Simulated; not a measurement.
# Ho4Ge8Ir4, a composed functional: a self-consistent calculation at fixed positions

Program: an electronic-structure code (development build), plane waves with its own PAW datasets. The cell is strained, with displaced atoms. It was generated, and needn't be a real material.

## Input

Lengths are in Å, energies in eV and positions fractional. Keys for the starting density, mixing and convergence are left out.

```yaml
crystal:
  lattice:
    - [-0.077874, 0.036172, 8.843399]
    - [4.231861, -0.092642, -0.03747]
    - [1.980411, 7.958647, -4.407659]
  atoms:
    - { symbol: Ho, position: [0.215032, 0.016266, 0.974478] }
    - { symbol: Ho, position: [0.743005, 0.027556, 0.99477] }
    - { symbol: Ge, position: [0.081994, 0.407842, 0.18053] }
    - { symbol: Ge, position: [0.917137, 0.606209, 0.836996] }
    - { symbol: Ge, position: [0.56564, 0.41468, 0.143144] }
    - { symbol: Ge, position: [0.412087, 0.562795, 0.827854] }
    - { symbol: Ho, position: [0.710735, 0.763889, 0.446175] }
    - { symbol: Ho, position: [0.297197, 0.214153, 0.560055] }
    - { symbol: Ge, position: [0.654123, 0.204396, 0.585124] }
    - { symbol: Ge, position: [0.074032, 0.790395, 0.420073] }
    - { symbol: Ge, position: [0.35584, 0.803585, 0.384887] }
    - { symbol: Ge, position: [0.956555, 0.199181, 0.588651] }
    - { symbol: Ir, position: [0.379093, 0.343378, 0.29633] }
    - { symbol: Ir, position: [0.068333, 0.635875, 0.725972] }
    - { symbol: Ir, position: [0.632107, 0.628168, 0.732767] }
    - { symbol: Ir, position: [0.890405, 0.394604, 0.267855] }
kpoints:
  mp_grid: { grid: [3, 4, 3], shift: [0.0, 0.5, 0.5] }
magnetization:
  spin_polarized: false
scf:
  occupations: { method: fermi_dirac, width: 0.0799 }
  lower_state_search: "off"
hamiltonian:
  pseudopotentials: { kind: paw }
  xc: { exchange: pbe, correlation: none }
basis:
  ecutwfc: 420
```

## Result

- Free energy: -126088.4964 eV per cell, -7880.5310 eV per atom (its zero depends on the PAW datasets)
- Energy extrapolated to zero smearing: -126087.5601 eV per cell
- Valence electrons: 264
- k-points at the start of the run: 18
- Spin: not polarised

Electrons near each atom are the smooth valence density's integral over a sphere (radii in Å: Ho 1.40, Ge 1.40, Ir 1.40). The spheres may overlap, only waves up to 11 Å⁻¹ are summed, and the values aren't ionic charges.

| Atom | Electrons |
|---|---|
| Ho 1 | 18.94 |
| Ho 2 | 18.95 |
| Ge 3 | 13.58 |
| Ge 4 | 14.13 |
| Ge 5 | 13.05 |
| Ge 6 | 13.11 |
| Ho 7 | 19.23 |
| Ho 8 | 19.20 |
| Ge 9 | 13.38 |
| Ge 10 | 13.18 |
| Ge 11 | 13.57 |
| Ge 12 | 13.38 |
| Ir 13 | 16.41 |
| Ir 14 | 16.59 |
| Ir 15 | 16.31 |
| Ir 16 | 16.24 |

Long-wave Fourier components of the smooth valence density, as its integral over the cell times exp(-iG·r), in electrons:

| h k l | d, Å | Re | Im |
|---|---|---|---|
| 0 0 1 | 8.017 | -25.2 | 4.21 |
| 1 0 0 | 7.768 | 5.73 | 1.53 |
| 1 0 -1 | 7.718 | 11.7 | -0.91 |
| 1 0 1 | 4.590 | -4.64 | 6.34 |
| 1 0 -2 | 4.559 | -16.9 | 4.77 |
| 2 0 -1 | 4.421 | -17.9 | -8.19 |
| 0 1 0 | 4.133 | -22.4 | -4.35 |
| 0 1 1 | 4.045 | -19.3 | -0.46 |
| 0 0 2 | 4.009 | 5.15 | 8.83 |
| 2 0 0 | 3.884 | -14.1 | -4.80 |
| 2 0 -2 | 3.859 | -23.7 | -4.96 |
| 1 -1 -1 | 3.841 | -10.5 | -4.77 |
| 1 1 0 | 3.789 | -10.2 | 0.62 |
| 1 -1 0 | 3.523 | 11.3 | -10.2 |

This state isn't known to be the ground state.
